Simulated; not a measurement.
# SnMnF6, r2SCAN +U with spin-orbit coupling: a self-consistent calculation at fixed positions

Program: an electronic-structure code (development build), plane waves with its own PAW datasets. The cell matches entry 1537431 of the Crystallography Open Database, at 0.983 times its volume per atom.

## Input

Lengths are in Å, energies in eV and positions fractional. Keys for the starting density, mixing and convergence are left out.

```yaml
crystal:
  lattice:
    - [2.689974, 4.659165, 0.0]
    - [-2.689974, 4.659165, 0.0]
    - [0.0, -3.10611, 4.685826]
  atoms:
    - { symbol: Sn, position: [0.0, 0.0, 0.0] }
    - { symbol: Mn, position: [0.5, 0.5, 0.5], spin: 4.5, spin_axis: [0.5, 0.86603, 0.0] }
    - { symbol: F, position: [0.421, 0.809, 0.249] }
    - { symbol: F, position: [0.019, 0.421, 0.249] }
    - { symbol: F, position: [0.809, 0.019, 0.249] }
    - { symbol: F, position: [0.579, 0.191, 0.751] }
    - { symbol: F, position: [0.981, 0.579, 0.751] }
    - { symbol: F, position: [0.191, 0.981, 0.751] }
kpoints:
  mp_grid: { grid: [4, 4, 4], shift: [0.0, 0.0, 0.5] }
magnetization:
  noncollinear: true
  spin_orbit: true
scf:
  occupations: { method: fermi_dirac, width: 0.0442 }
hamiltonian:
  pseudopotentials: { kind: paw_fr }
  xc: r2scan
  hubbard:
    projectors: all-electron-ortho-atomic
    sites: [{ species: Mn, l: d, u_eff: 1.96 }]
basis:
  ecutwfc: 500
```

## Result

- Free energy: -14792.5101 eV per cell, -1849.0638 eV per atom (its zero depends on the PAW datasets)
- Energy extrapolated to zero smearing: -14792.5101 eV per cell
- Valence electrons: 71
- k-points at the start of the run: 32
- Spin: spinor wavefunctions
- Total spin moment of the cell: about (2.5, 4.3, 0.0) μB

Electrons near each atom are the smooth valence density's integral over a sphere (radii in Å: Sn 1.40, Mn 1.40, F 0.96). The spheres may overlap, only waves up to 11 Å⁻¹ are summed, and the values aren't ionic charges. The spin moments are the program's own, under a smooth weight round each atom that overlaps its neighbours', so an atom can show some of a neighbour's spin and they needn't add up to the total.

| Atom | Electrons | Spin moment (x, y, z), μB |
|---|---|---|
| Sn 1 | 12.45 | 0.00, 0.00, 0.00 |
| Mn 2 | 13.29 | 2.21, 3.84, 0.00 |
| F 3 | 6.71 | 0.02, 0.04, 0.00 |
| F 4 | 6.71 | 0.02, 0.04, 0.00 |
| F 5 | 6.71 | 0.02, 0.04, 0.00 |
| F 6 | 6.71 | 0.02, 0.04, 0.00 |
| F 7 | 6.71 | 0.02, 0.04, 0.00 |
| F 8 | 6.71 | 0.02, 0.04, 0.00 |

Eigenvalues of the Hubbard occupation matrices (spin and orbital together):

- Mn 2 3d: 0.01 0.01 0.01 0.04 0.04 1.00 1.00 1.00 1.00 1.00

Long-wave Fourier components of the smooth valence density, as its integral over the cell times exp(-iG·r), in electrons:

| h k l | d, Å | Re | Im |
|---|---|---|---|
| 0 0 1 | 4.686 | -1.54 | 0.00 |
| 0 1 0 | 4.423 | 4.21 | 0.00 |
| 1 0 0 | 4.423 | 4.21 | 0.00 |
| 1 1 -1 | 4.423 | 4.21 | 0.00 |
| 0 1 -1 | 3.883 | 16.8 | 0.00 |
| 1 0 -1 | 3.883 | 16.8 | 0.00 |
| 1 1 0 | 3.883 | 16.8 | 0.00 |
| 0 1 1 | 2.806 | 21.0 | 0.00 |
| 1 0 1 | 2.806 | 21.0 | 0.00 |
| 1 1 -2 | 2.806 | 21.0 | 0.00 |
| 1 -1 0 | 2.690 | 3.20 | 0.00 |
| 1 2 -1 | 2.690 | 3.20 | 0.00 |
| 2 1 -1 | 2.690 | 3.20 | 0.00 |
| 0 1 -2 | 2.407 | -6.99 | 0.00 |

This state isn't known to be the ground state.
